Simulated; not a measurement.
# Mn10DyLu, r2SCAN: a self-consistent calculation at fixed positions

Program: an electronic-structure code (development build), plane waves with its own PAW datasets. The cell is a crystal's, with a point defect. It was generated, and needn't be a real material.

## Input

Lengths are in Å, energies in eV and positions fractional. Keys for the starting density, mixing and convergence are left out.

```yaml
crystal:
  lattice:
    - [5.247197, -0.001094, 0.018371]
    - [-2.624546, 4.551782, 0.006821]
    - [0.030345, 0.030529, 8.715743]
  atoms:
    - { symbol: Mn, position: [0.342283, 0.685658, 0.650664] }
    - { symbol: Mn, position: [0.678785, 0.31313, 0.142026] }
    - { symbol: Mn, position: [0.14726, 0.807133, 0.946952] }
    - { symbol: Mn, position: [0.301598, 0.165095, 0.457561] }
    - { symbol: Mn, position: [0.14202, 0.290367, 0.952188] }
    - { symbol: Mn, position: [0.853109, 0.183326, 0.462531] }
    - { symbol: Mn, position: [0.672242, 0.812875, 0.95869] }
    - { symbol: Mn, position: [0.833476, 0.687448, 0.463707] }
    - { symbol: Mn, position: [0.976737, 0.982745, 0.184347] }
    - { symbol: Mn, position: [0.99526, 0.993247, 0.679882] }
    - { symbol: Dy, position: [0.337579, 0.676907, 0.24945] }
    - { symbol: Lu, position: [0.640919, 0.302522, 0.763672] }
kpoints:
  mp_grid: { grid: [4, 4, 2], shift: [0.5, 0.5, 0.5] }
magnetization:
  spin_polarized: false
scf:
  occupations: { method: fermi_dirac }
  lower_state_search: standard
hamiltonian:
  pseudopotentials: { kind: paw }
  xc: r2scan
basis:
  ecutwfc: 500
```

## Result

- Free energy: -64381.8162 eV per cell, -5365.1514 eV per atom (its zero depends on the PAW datasets)
- Energy extrapolated to zero smearing: -64381.2664 eV per cell
- Valence electrons: 195
- k-points at the start of the run: 16
- Spin: not polarised

Electrons near each atom are the smooth valence density's integral over a sphere (radii in Å: Mn 1.40, Dy 1.40, Lu 1.40). The spheres may overlap, only waves up to 11 Å⁻¹ are summed, and the values aren't ionic charges.

| Atom | Electrons |
|---|---|
| Mn 1 | 13.97 |
| Mn 2 | 13.98 |
| Mn 3 | 14.40 |
| Mn 4 | 14.46 |
| Mn 5 | 14.44 |
| Mn 6 | 14.44 |
| Mn 7 | 14.46 |
| Mn 8 | 14.45 |
| Mn 9 | 14.44 |
| Mn 10 | 14.56 |
| Dy 11 | 17.81 |
| Lu 12 | 22.83 |

Long-wave Fourier components of the smooth valence density, as its integral over the cell times exp(-iG·r), in electrons:

| h k l | d, Å | Re | Im |
|---|---|---|---|
| 0 0 1 | 8.715 | 1.72 | 7.43 |
| 0 1 0 | 4.551 | 14.5 | -3.00 |
| 1 -1 0 | 4.547 | 9.09 | -2.05 |
| 1 0 0 | 4.545 | 10.8 | 5.82 |
| 0 0 2 | 4.358 | 5.17 | -1.00 |
| 0 1 1 | 4.046 | 7.70 | 5.39 |
| 1 0 1 | 4.046 | -6.88 | -6.62 |
| 1 -1 1 | 4.035 | 7.54 | 1.69 |
| 1 -1 -1 | 4.027 | -14.2 | 5.97 |
| 0 1 -1 | 4.023 | -11.0 | 5.52 |
| 1 0 -1 | 4.014 | 3.81 | 3.15 |
| 1 0 2 | 3.161 | 23.1 | -0.03 |
| 0 1 2 | 3.159 | 12.2 | -0.42 |
| 1 -1 2 | 3.150 | 23.1 | 5.74 |

This state isn't known to be the ground state.
